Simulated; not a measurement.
# F12Bi2Ag, a composed functional: a self-consistent calculation at fixed positions

Program: an electronic-structure code (development build), plane waves with its own PAW datasets. The cell is a slab in vacuum. It was generated, and needn't be a real material.

## Input

Lengths are in Å, energies in eV and positions fractional. Keys for the starting density, mixing and convergence are left out.

```yaml
crystal:
  lattice:
    - [8.91995, 0.0, 0.0]
    - [0.010423, 5.209857, 0.0]
    - [0.0, 0.0, 17.84522]
  atoms:
    - { symbol: F, position: [0.243497, 0.394552, 0.037224] }
    - { symbol: F, position: [0.852174, 0.958575, 0.179336] }
    - { symbol: F, position: [0.371948, 0.422815, 0.184] }
    - { symbol: F, position: [0.725228, 0.90248, 0.034977] }
    - { symbol: F, position: [0.206881, 0.968329, 0.173129] }
    - { symbol: F, position: [0.902138, 0.38896, 0.034311] }
    - { symbol: F, position: [0.38258, 0.84679, 0.02833] }
    - { symbol: F, position: [0.72307, 0.48029, 0.183413] }
    - { symbol: Bi, position: [0.346148, 0.118942, 0.254804] }
    - { symbol: Bi, position: [0.893882, 0.654803, 0.232951] }
    - { symbol: F, position: [0.520932, 0.977758, 0.18026] }
    - { symbol: F, position: [0.589552, 0.393523, 0.025979] }
    - { symbol: F, position: [0.062945, 0.86231, 0.036475] }
    - { symbol: F, position: [0.053707, 0.471944, 0.168085] }
    - { symbol: Ag, position: [0.567746, 0.683388, 0.104168] }
kpoints:
  mp_grid: { grid: [2, 4, 1], shift: [0.5, 0.5, 0.0] }
magnetization:
  spin_polarized: false
scf:
  occupations: { method: methfessel_paxton, width: 0.1562 }
  lower_state_search: "off"
hamiltonian:
  pseudopotentials: { kind: paw }
  xc:
    exchange: { pbe: { weight: 1.0, kappa: 0.624, mu: 0.1894 } }
    correlation: pbe
basis:
  ecutwfc: 420
```

## Result

- Free energy: -41872.1112 eV per cell, -2791.4741 eV per atom (its zero depends on the PAW datasets)
- Energy extrapolated to zero smearing: -41872.0960 eV per cell
- Valence electrons: 133
- k-points at the start of the run: 4
- Spin: not polarised

Electrons near each atom are the smooth valence density's integral over a sphere (radii in Å: F 0.96, Bi 1.40, Ag 1.40). The spheres may overlap, only waves up to 11 Å⁻¹ are summed, and the values aren't ionic charges.

| Atom | Electrons |
|---|---|
| F 1 | 6.30 |
| F 2 | 6.72 |
| F 3 | 6.63 |
| F 4 | 6.43 |
| F 5 | 6.59 |
| F 6 | 6.30 |
| F 7 | 6.39 |
| F 8 | 6.71 |
| Bi 9 | 12.76 |
| Bi 10 | 13.13 |
| F 11 | 6.65 |
| F 12 | 6.45 |
| F 13 | 6.29 |
| F 14 | 6.61 |
| Ag 15 | 17.82 |

Long-wave Fourier components of the smooth valence density, as the integral over the cell of the density times exp(-iG·r), in electrons:

| h k l | d, Å | Re | Im |
|---|---|---|---|
| 0 0 1 | 17.845 | 75.7 | -86.2 |
| 0 0 2 | 8.923 | -9.50 | -68.2 |
| 1 0 0 | 8.920 | -13.2 | 4.26 |
| 1 0 1 | 7.979 | -9.39 | 13.3 |
| 1 0 -1 | 7.979 | -11.9 | -0.31 |
| 1 0 2 | 6.308 | 2.33 | 15.0 |
| 1 0 -2 | 6.308 | -13.0 | -6.01 |
| 0 0 3 | 5.948 | -15.8 | -6.22 |
| 0 1 0 | 5.210 | -6.05 | 17.0 |
| 0 1 1 | 5.001 | 2.17 | 15.9 |
| 0 1 -1 | 5.001 | -17.4 | 12.1 |
| 1 0 3 | 4.949 | 8.66 | 7.61 |
| 1 0 -3 | 4.949 | -5.97 | -15.9 |
| 1 1 0 | 4.503 | -21.8 | -12.7 |

This state isn't known to be the ground state.
